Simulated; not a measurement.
# Ca2H2Br2, PBE: a self-consistent calculation at fixed positions

Program: an electronic-structure code (development build), plane waves with its own PAW datasets. The cell matches entry 9009166 of the Crystallography Open Database, at 0.975 times its volume per atom.

## Input

Lengths are in Å, energies in eV and positions fractional. Keys for the starting density, mixing and convergence are left out.

```yaml
crystal:
  lattice:
    - [3.8254691, 0.0, 0.0]
    - [0.0, 3.8254691, 0.0]
    - [0.0, 0.0, 7.84429394]
  atoms:
    - { symbol: Ca, position: [0.0, 0.5, 0.14] }
    - { symbol: Ca, position: [0.5, 0.0, 0.86] }
    - { symbol: H, position: [0.0, 0.0, 0.0] }
    - { symbol: H, position: [0.5, 0.5, 0.0] }
    - { symbol: Br, position: [0.0, 0.5, 0.67] }
    - { symbol: Br, position: [0.5, 0.0, 0.33] }
kpoints:
  mp_grid: { grid: [5, 5, 3], shift: [0.5, 0.5, 0.5] }
magnetization:
  spin_polarized: false
scf:
  occupations: { method: fermi_dirac }
  lower_state_search: "off"
hamiltonian:
  pseudopotentials: { kind: paw }
  xc: pbe
basis:
  ecutwfc: 420
```

## Result

- Free energy: -9239.6103 eV per cell, -1539.9351 eV per atom (its zero depends on the PAW datasets)
- Energy extrapolated to zero smearing: -9239.6103 eV per cell
- Valence electrons: 36
- k-points at the start of the run: 12
- Spin: not polarised

Electrons near each atom are the smooth valence density's integral over a sphere (radii in Å: Ca 1.40, H 0.66, Br 1.40). The spheres may overlap, only waves up to 11 Å⁻¹ are summed, and the values aren't ionic charges.

| Atom | Electrons |
|---|---|
| Ca 1 | 8.48 |
| Ca 2 | 8.48 |
| H 3 | 0.70 |
| H 4 | 0.70 |
| Br 5 | 6.10 |
| Br 6 | 6.10 |

Long-wave Fourier components of the smooth valence density, as its integral over the cell times exp(-iG·r), in electrons:

| h k l | d, Å | Re | Im |
|---|---|---|---|
| 0 0 1 | 7.844 | 7.33 | 0.00 |
| 0 0 2 | 3.922 | -5.20 | 0.00 |
| 0 1 1 | 3.438 | 0.00 | 3.20 |
| 0 1 -1 | 3.438 | 0.00 | -3.20 |
| 1 0 1 | 3.438 | 0.00 | -3.20 |
| 1 0 -1 | 3.438 | 0.00 | 3.20 |
| 0 1 2 | 2.739 | 0.00 | 14.2 |
| 0 1 -2 | 2.739 | 0.00 | -14.2 |
| 1 0 2 | 2.739 | 0.00 | -14.2 |
| 1 0 -2 | 2.739 | 0.00 | 14.2 |
| 1 1 0 | 2.705 | -13.3 | 0.00 |
| 1 -1 0 | 2.705 | -13.3 | 0.00 |
| 0 0 3 | 2.615 | -3.15 | 0.00 |
| 1 1 1 | 2.557 | -2.89 | 0.00 |

This state isn't known to be the ground state.
